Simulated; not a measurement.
# Ti2N2Br2, r2SCAN: a self-consistent calculation at fixed positions

Program: an electronic-structure code (development build), plane waves with its own PAW datasets. The cell is strained, with displaced atoms. It was generated, and needn't be a real material.

## Input

Lengths are in Å, energies in eV and positions fractional. Keys for the starting density, mixing and convergence are left out.

```yaml
crystal:
  lattice:
    - [4.140627, -0.115181, 0.018263]
    - [-0.098228, 3.253725, 0.02618]
    - [0.038748, 0.065134, 8.398626]
  atoms:
    - { symbol: Ti, position: [0.001959, 0.482413, 0.067772] }
    - { symbol: Ti, position: [0.494185, 0.00762, 0.921144] }
    - { symbol: "N", position: [0.999256, 0.000736, 0.943079] }
    - { symbol: "N", position: [0.488039, 0.520785, 0.053475] }
    - { symbol: Br, position: [0.992881, 0.009046, 0.33252] }
    - { symbol: Br, position: [0.4778, 0.49481, 0.663541] }
kpoints:
  mp_grid: { grid: [4, 6, 2], shift: [0.5, 0.0, 0.0] }
magnetization:
  spin_polarized: false
scf:
  occupations: { method: fermi_dirac }
  lower_state_search: "off"
hamiltonian:
  pseudopotentials: { kind: paw }
  xc: r2scan
basis:
  ecutwfc: 500
```

## Result

- Free energy: -11372.9845 eV per cell, -1895.4974 eV per atom (its zero depends on the PAW datasets)
- Energy extrapolated to zero smearing: -11372.9685 eV per cell
- Valence electrons: 48
- k-points at the start of the run: 24
- Spin: not polarised

Electrons near each atom are the smooth valence density's integral over a sphere (radii in Å: Ti 1.40, N 1.02, Br 1.40). The spheres may overlap, only waves up to 11 Å⁻¹ are summed, and the values aren't ionic charges.

| Atom | Electrons |
|---|---|
| Ti 1 | 11.55 |
| Ti 2 | 11.46 |
| N 3 | 5.05 |
| N 4 | 5.01 |
| Br 5 | 6.06 |
| Br 6 | 6.08 |

Long-wave Fourier components of the smooth valence density, as the integral over the cell of the density times exp(-iG·r), in electrons:

| h k l | d, Å | Re | Im |
|---|---|---|---|
| 0 0 1 | 8.398 | 22.3 | 0.69 |
| 0 0 2 | 4.199 | 12.7 | 0.78 |
| 1 0 0 | 4.135 | 0.05 | -1.16 |
| 1 0 1 | 3.724 | 0.93 | -11.8 |
| 1 0 -1 | 3.696 | -0.30 | 10.8 |
| 0 1 0 | 3.249 | 0.07 | -1.05 |
| 0 1 1 | 3.047 | -0.19 | 3.14 |
| 0 1 -1 | 3.014 | -0.05 | -4.14 |
| 1 0 2 | 2.961 | 0.13 | -2.46 |
| 1 0 -2 | 2.932 | 1.03 | 1.95 |
| 0 0 3 | 2.799 | 11.1 | 0.57 |
| 1 -1 0 | 2.630 | -2.35 | 1.37 |
| 0 1 2 | 2.590 | -0.79 | 17.2 |
| 0 1 -2 | 2.550 | -0.84 | -17.3 |

This state isn't known to be the ground state.
